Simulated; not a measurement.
# Sr3OMn, a composed functional: a self-consistent calculation at fixed positions

Program: an electronic-structure code (development build), plane waves with its own PAW datasets. The cell is a known structure type with other elements put in, at an estimated volume. It was generated, and needn't be a real material.

## Input

Lengths are in Å, energies in eV and positions fractional. Keys for the starting density, mixing and convergence are left out.

```yaml
crystal:
  lattice:
    - [4.927123, 0.0, 0.0]
    - [0.0, 4.927123, 0.0]
    - [0.0, 0.0, 4.927123]
  atoms:
    - { symbol: Sr, position: [0.0, 0.5, 0.5] }
    - { symbol: Sr, position: [0.5, 0.0, 0.5] }
    - { symbol: Sr, position: [0.5, 0.5, 0.0] }
    - { symbol: O, position: [0.5, 0.5, 0.5] }
    - { symbol: Mn, position: [0.0, 0.0, 0.0], spin: 4.5 }
kpoints:
  mp_grid: { grid: [4, 4, 4], shift: [0, 0, 0] }
magnetization:
  spin_polarized: true
scf:
  occupations: { method: fermi_dirac, width: 0.0303 }
hamiltonian:
  pseudopotentials: { kind: paw }
  xc:
    exchange: pbe
    correlation: pbe
    exx: [{ coeff: 0.356, omega: 0.628 }, { coeff: 0.119 }]
basis:
  ecutwfc: 420
```

## Result

- Free energy: -15109.5949 eV per cell, -3021.9190 eV per atom (its zero depends on the PAW datasets)
- Energy extrapolated to zero smearing: -15109.5944 eV per cell
- Valence electrons: 51
- k-points at the start of the run: 10
- Spin: collinear
- Total spin moment of the cell: about 4.9 μB

Electrons near each atom are the smooth valence density's integral over a sphere (radii in Å: Sr 1.40, O 0.95, Mn 1.40). The spheres may overlap, only waves up to 11 Å⁻¹ are summed, and the values aren't ionic charges. The spin moments are the program's own, from other spheres that don't overlap.

| Atom | Electrons | Spin moment, μB |
|---|---|---|
| Sr 1 | 8.16 | -0.01 |
| Sr 2 | 8.16 | -0.01 |
| Sr 3 | 8.16 | -0.01 |
| O 4 | 5.75 | 0.00 |
| Mn 5 | 13.80 | 4.92 |

Long-wave Fourier components of the smooth valence density, as its integral over the cell times exp(-iG·r), in electrons:

| h k l | d, Å | Re | Im |
|---|---|---|---|
| 0 0 1 | 4.927 | 0.24 | 0.00 |
| 0 1 0 | 4.927 | 0.24 | 0.00 |
| 1 0 0 | 4.927 | 0.24 | 0.00 |
| 0 1 1 | 3.484 | 10.7 | 0.00 |
| 0 1 -1 | 3.484 | 10.7 | 0.00 |
| 1 0 1 | 3.484 | 10.7 | 0.00 |
| 1 0 -1 | 3.484 | 10.7 | 0.00 |
| 1 1 0 | 3.484 | 10.7 | 0.00 |
| 1 -1 0 | 3.484 | 10.7 | 0.00 |
| 1 1 1 | 2.845 | 18.3 | 0.00 |
| 1 1 -1 | 2.845 | 18.3 | 0.00 |
| 1 -1 1 | 2.845 | 18.3 | 0.00 |
| 1 -1 -1 | 2.845 | 18.3 | 0.00 |
| 0 0 2 | 2.464 | 23.7 | 0.00 |

This state isn't known to be the ground state.
